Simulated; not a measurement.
# Se8Sn4Rb2, a composed functional: a self-consistent calculation at fixed positions

Program: an electronic-structure code (development build), plane waves with its own PAW datasets. The cell is a known structure type with other elements put in, then strained and with its atoms displaced. It was generated, and needn't be a real material.

## Input

Lengths are in Å, energies in eV and positions fractional. Keys for the starting density, mixing and convergence are left out.

```yaml
crystal:
  lattice:
    - [-4.536116, 4.439783, 4.366498]
    - [4.332752, -4.564147, 4.282138]
    - [4.761595, 4.789626, -4.499299]
  atoms:
    - { symbol: Se, position: [0.015689, 0.480775, 0.818141] }
    - { symbol: Se, position: [0.473449, 0.684509, 0.465603] }
    - { symbol: Se, position: [0.671274, 0.177092, 0.183186] }
    - { symbol: Se, position: [0.212717, 0.000171, 0.512007] }
    - { symbol: Se, position: [0.498595, 0.318256, 0.490946] }
    - { symbol: Se, position: [0.979017, 0.506156, 0.180204] }
    - { symbol: Se, position: [0.840734, 0.022595, 0.50766] }
    - { symbol: Se, position: [0.321741, 0.821409, 0.811724] }
    - { symbol: Sn, position: [0.631585, 0.116572, 0.76118] }
    - { symbol: Sn, position: [0.149873, 0.37139, 0.514172] }
    - { symbol: Sn, position: [0.35682, 0.851725, 0.221983] }
    - { symbol: Sn, position: [0.842725, 0.613324, 0.484628] }
    - { symbol: Rb, position: [0.267499, 0.245975, 0.025158] }
    - { symbol: Rb, position: [0.701749, 0.704403, 0.94563] }
kpoints:
  mp_grid: { grid: [3, 3, 3], shift: [0.0, 0.5, 0.5] }
magnetization:
  spin_polarized: false
scf:
  occupations: { method: fermi_dirac }
  lower_state_search: "off"
hamiltonian:
  pseudopotentials: { kind: paw }
  xc: { exchange: rpbe, correlation: lda }
basis:
  ecutwfc: 420
```

## Result

- Free energy: -75096.7601 eV per cell, -5364.0543 eV per atom (its zero depends on the PAW datasets)
- Energy extrapolated to zero smearing: -75096.6620 eV per cell
- Valence electrons: 202
- k-points at the start of the run: 14
- Spin: not polarised

Electrons near each atom are the smooth valence density's integral over a sphere (radii in Å: Se 1.40, Sn 1.40, Rb 1.40). The spheres may overlap, only waves up to 11 Å⁻¹ are summed, and the values aren't ionic charges.

| Atom | Electrons |
|---|---|
| Se 1 | 14.99 |
| Se 2 | 15.06 |
| Se 3 | 15.00 |
| Se 4 | 15.01 |
| Se 5 | 15.06 |
| Se 6 | 14.99 |
| Se 7 | 14.97 |
| Se 8 | 15.03 |
| Sn 9 | 12.15 |
| Sn 10 | 12.13 |
| Sn 11 | 12.13 |
| Sn 12 | 12.12 |
| Rb 13 | 7.52 |
| Rb 14 | 7.49 |

Long-wave Fourier components of the smooth valence density, as its integral over the cell times exp(-iG·r), in electrons:

| h k l | d, Å | Re | Im |
|---|---|---|---|
| 0 0 1 | 6.630 | -41.5 | -0.54 |
| 1 0 -1 | 6.408 | -1.18 | -0.84 |
| 0 1 -1 | 6.390 | -2.72 | -1.92 |
| 1 -1 0 | 6.318 | -44.5 | 0.80 |
| 1 0 0 | 6.220 | -6.85 | -4.77 |
| 0 1 0 | 6.118 | -2.32 | -2.61 |
| 1 -1 1 | 4.609 | -38.9 | 0.13 |
| 1 -1 -1 | 4.539 | -27.9 | -0.62 |
| 1 1 -1 | 4.319 | -16.8 | 3.22 |
| 0 1 -2 | 3.842 | 18.2 | 2.84 |
| 1 0 -2 | 3.825 | -7.94 | 2.93 |
| 1 1 -2 | 3.711 | -15.2 | -3.89 |
| 1 0 1 | 3.705 | 13.6 | 5.85 |
| 2 -1 -1 | 3.668 | 17.5 | -1.54 |

This state isn't known to be the ground state.
